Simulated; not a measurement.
# Ho2Li4Si4, PBE: a self-consistent calculation at fixed positions

Program: an electronic-structure code (development build), plane waves with its own PAW datasets. The cell is a known structure type with other elements put in, at an estimated volume. It was generated, and needn't be a real material.

## Input

Lengths are in Å, energies in eV and positions fractional. Keys for the starting density, mixing and convergence are left out.

```yaml
crystal:
  lattice:
    - [3.96848065, 3.96848065, 0.0]
    - [-3.96848065, 3.96848065, 0.0]
    - [1.98424083, 1.98424083, -4.8877052]
  atoms:
    - { symbol: Ho, position: [0.0, 0.0, 0.0], spin: 4.0 }
    - { symbol: Ho, position: [0.5, 0.5, 0.0], spin: 4.0 }
    - { symbol: Li, position: [0.0, 0.75, 0.5] }
    - { symbol: Li, position: [0.5, 0.25, 0.5] }
    - { symbol: Li, position: [0.0, 0.25, 0.5] }
    - { symbol: Li, position: [0.5, 0.75, 0.5] }
    - { symbol: Si, position: [0.377, 0.0, 0.246] }
    - { symbol: Si, position: [0.877, 0.5, 0.246] }
    - { symbol: Si, position: [0.123, 0.5, 0.754] }
    - { symbol: Si, position: [0.623, 0.0, 0.754] }
kpoints:
  mp_grid: { grid: [4, 3, 4], shift: [0.0, 0.0, 0.5] }
magnetization:
  spin_polarized: true
scf:
  occupations: { method: fermi_dirac }
hamiltonian:
  pseudopotentials: { kind: paw }
  xc: pbe
basis:
  ecutwfc: 420
```

## Result

- Free energy: -26003.6568 eV per cell, -2600.3657 eV per atom (its zero depends on the PAW datasets)
- Energy extrapolated to zero smearing: -26003.5479 eV per cell
- Valence electrons: 70
- k-points at the start of the run: 24 (the crystal's symmetry wasn't imposed)
- Spin: collinear
- Total spin moment of the cell: about 7.5 μB

Electrons near each atom are the smooth valence density's integral over a sphere (radii in Å: Ho 1.40, Li 1.40, Si 1.40). The spheres may overlap, only waves up to 11 Å⁻¹ are summed, and the values aren't ionic charges. The spin moments are the program's own, from other spheres that don't overlap.

| Atom | Electrons | Spin moment, μB |
|---|---|---|
| Ho 1 | 18.86 | 3.72 |
| Ho 2 | 18.86 | 3.71 |
| Li 3 | 3.49 | 0.00 |
| Li 4 | 3.49 | 0.00 |
| Li 5 | 3.49 | 0.00 |
| Li 6 | 3.49 | 0.00 |
| Si 7 | 3.43 | -0.01 |
| Si 8 | 3.43 | -0.01 |
| Si 9 | 3.43 | -0.01 |
| Si 10 | 3.43 | -0.01 |

Long-wave Fourier components of the smooth valence density, as its integral over the cell times exp(-iG·r), in electrons:

| h k l | d, Å | Re | Im |
|---|---|---|---|
| 0 0 1 | 4.888 | 25.0 | 0.00 |
| 1 1 1 | 3.677 | 25.4 | 0.00 |
| 1 -1 1 | 3.677 | 25.4 | 0.00 |
| 1 -1 0 | 3.677 | 25.4 | 0.00 |
| 1 1 0 | 3.677 | 25.4 | 0.00 |
| 0 2 0 | 2.806 | 21.6 | 0.00 |
| 2 0 1 | 2.806 | 21.6 | 0.00 |
| 1 1 2 | 2.518 | 25.1 | 0.00 |
| 1 -1 2 | 2.518 | 25.1 | 0.00 |
| 1 1 -1 | 2.518 | 25.1 | 0.00 |
| 1 -1 -1 | 2.518 | 25.1 | 0.00 |
| 0 0 2 | 2.444 | 27.8 | 0.00 |
| 2 0 2 | 2.434 | 29.6 | 0.00 |
| 0 2 1 | 2.434 | 29.6 | 0.00 |

This state isn't known to be the ground state. An open f shell has many self-consistent states, and a run often ends in a higher one.
